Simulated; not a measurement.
# O8Ta2In2, r2SCAN: a self-consistent calculation at fixed positions

Program: an electronic-structure code (development build), plane waves with its own PAW datasets. The cell matches entry 4329321 of the Crystallography Open Database, at 0.977 times its volume per atom.

## Input

Lengths are in Å, energies in eV and positions fractional. Keys for the starting density, mixing and convergence are left out.

```yaml
crystal:
  lattice:
    - [4.79298, 0.0, 0.0]
    - [0.0, 5.730569, 0.0]
    - [-0.12727, 0.0, 5.11577]
  atoms:
    - { symbol: O, position: [0.23977, 0.11908, 0.59863] }
    - { symbol: O, position: [0.76023, 0.11908, 0.90137] }
    - { symbol: O, position: [0.76023, 0.88092, 0.40137] }
    - { symbol: O, position: [0.23977, 0.88092, 0.09863] }
    - { symbol: O, position: [0.28482, 0.39701, 0.06319] }
    - { symbol: O, position: [0.71518, 0.39701, 0.43681] }
    - { symbol: O, position: [0.71518, 0.60299, 0.93681] }
    - { symbol: O, position: [0.28482, 0.60299, 0.56319] }
    - { symbol: Ta, position: [0.5, 0.67397, 0.25] }
    - { symbol: Ta, position: [0.5, 0.32603, 0.75] }
    - { symbol: In, position: [0.0, 0.17845, 0.25] }
    - { symbol: In, position: [0.0, 0.82155, 0.75] }
kpoints:
  mp_grid: { grid: [4, 3, 4], shift: [0.5, 0.5, 0.5] }
magnetization:
  spin_polarized: false
scf:
  occupations: { method: fermi_dirac, width: 0.0112 }
  lower_state_search: "off"
hamiltonian:
  pseudopotentials: { kind: paw }
  xc: r2scan
basis:
  ecutwfc: 500
```

## Result

- Free energy: -35671.6233 eV per cell, -2972.6353 eV per atom (its zero depends on the PAW datasets)
- Energy extrapolated to zero smearing: -35671.6233 eV per cell
- Valence electrons: 100
- k-points at the start of the run: 16
- Spin: not polarised

Electrons near each atom are the smooth valence density's integral over a sphere (radii in Å: O 0.95, Ta 1.40, In 1.40). The spheres may overlap, only waves up to 11 Å⁻¹ are summed, and the values aren't ionic charges.

| Atom | Electrons |
|---|---|
| O 1 | 5.84 |
| O 2 | 5.84 |
| O 3 | 5.84 |
| O 4 | 5.84 |
| O 5 | 5.85 |
| O 6 | 5.85 |
| O 7 | 5.85 |
| O 8 | 5.85 |
| Ta 9 | 12.04 |
| Ta 10 | 12.04 |
| In 11 | 11.65 |
| In 12 | 11.65 |

Long-wave Fourier components of the smooth valence density, as its integral over the cell times exp(-iG·r), in electrons:

| h k l | d, Å | Re | Im |
|---|---|---|---|
| 0 1 0 | 5.731 | -1.54 | 0.00 |
| 1 0 0 | 4.792 | -2.06 | 0.00 |
| 0 1 1 | 3.816 | 1.58 | 0.00 |
| 0 1 -1 | 3.816 | -1.58 | 0.00 |
| 1 1 0 | 3.676 | 19.1 | 0.00 |
| 1 -1 0 | 3.676 | 19.1 | 0.00 |
| 1 1 -1 | 3.013 | 23.7 | 0.00 |
| 1 -1 -1 | 3.013 | -23.7 | 0.00 |
| 1 1 1 | 2.958 | -22.9 | 0.00 |
| 1 -1 1 | 2.958 | 22.9 | 0.00 |
| 0 2 0 | 2.865 | -9.95 | 0.00 |
| 0 0 2 | 2.558 | -6.98 | 0.00 |
| 0 2 1 | 2.500 | -3.34 | 0.00 |
| 0 2 -1 | 2.500 | 3.34 | 0.00 |

This state isn't known to be the ground state.
